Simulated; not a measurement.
# Ag2Be4, PBE0: a self-consistent calculation at fixed positions

Program: an electronic-structure code (development build), plane waves with its own PAW datasets. The cell matches entry 1509229 of the Crystallography Open Database, at 1.001 times its volume per atom.

## Input

Lengths are in Å, energies in eV and positions fractional. Keys for the starting density, mixing and convergence are left out.

```yaml
crystal:
  lattice:
    - [0.0, 3.15075, 3.15075]
    - [3.15075, 0.0, 3.15075]
    - [3.15075, 3.15075, 0.0]
  atoms:
    - { symbol: Ag, position: [0.0, 0.0, 0.0] }
    - { symbol: Ag, position: [0.25, 0.25, 0.25] }
    - { symbol: Be, position: [0.625, 0.625, 0.625] }
    - { symbol: Be, position: [0.125, 0.625, 0.625] }
    - { symbol: Be, position: [0.625, 0.625, 0.125] }
    - { symbol: Be, position: [0.625, 0.125, 0.625] }
kpoints:
  mp_grid: { grid: [3, 3, 3], shift: [0, 0, 0] }
magnetization:
  spin_polarized: false
scf:
  occupations: { method: fermi_dirac, width: 0.1087 }
hamiltonian:
  pseudopotentials: { kind: paw }
  xc: pbe0
basis:
  ecutwfc: 420
```

## Result

The hybrid ran on the mesh above. Its free energy and density were then corrected to a 5×5×5 mesh, by adding the change that a PBE run showed between the two meshes.

- Free energy: -15557.7312 eV per cell, -2592.9552 eV per atom (its zero depends on the PAW datasets)
- Valence electrons: 46
- k-points at the start of the run: 4
- Spin: not polarised

Electrons near each atom are the smooth valence density's integral over a sphere (radii in Å: Ag 1.40, Be 1.31). The spheres may overlap, only waves up to 11 Å⁻¹ are summed, and the values aren't ionic charges.

| Atom | Electrons |
|---|---|
| Ag 1 | 18.43 |
| Ag 2 | 18.43 |
| Be 3 | 2.20 |
| Be 4 | 2.20 |
| Be 5 | 2.20 |
| Be 6 | 2.20 |

Long-wave Fourier components of the smooth valence density, as its integral over the cell times exp(-iG·r), in electrons:

| h k l | d, Å | Re | Im |
|---|---|---|---|
| 0 1 0 | 3.638 | 13.0 | -13.0 |
| 1 0 0 | 3.638 | 13.0 | -13.0 |
| 0 0 1 | 3.638 | 13.0 | -13.0 |
| 1 1 1 | 3.638 | 13.0 | 13.0 |
| 1 -1 0 | 2.228 | 19.2 | 0.00 |
| 0 1 -1 | 2.228 | 19.2 | 0.00 |
| 1 0 -1 | 2.228 | 19.2 | 0.00 |
| 1 2 1 | 2.228 | 19.2 | 0.00 |
| 2 1 1 | 2.228 | 19.2 | 0.00 |
| 1 1 2 | 2.228 | 19.2 | 0.00 |
| 0 1 2 | 1.900 | 7.68 | 7.68 |
| 0 2 1 | 1.900 | 7.68 | 7.68 |
| 1 0 2 | 1.900 | 7.68 | 7.68 |
| 1 1 -1 | 1.900 | 7.68 | -7.68 |

This state isn't known to be the ground state.
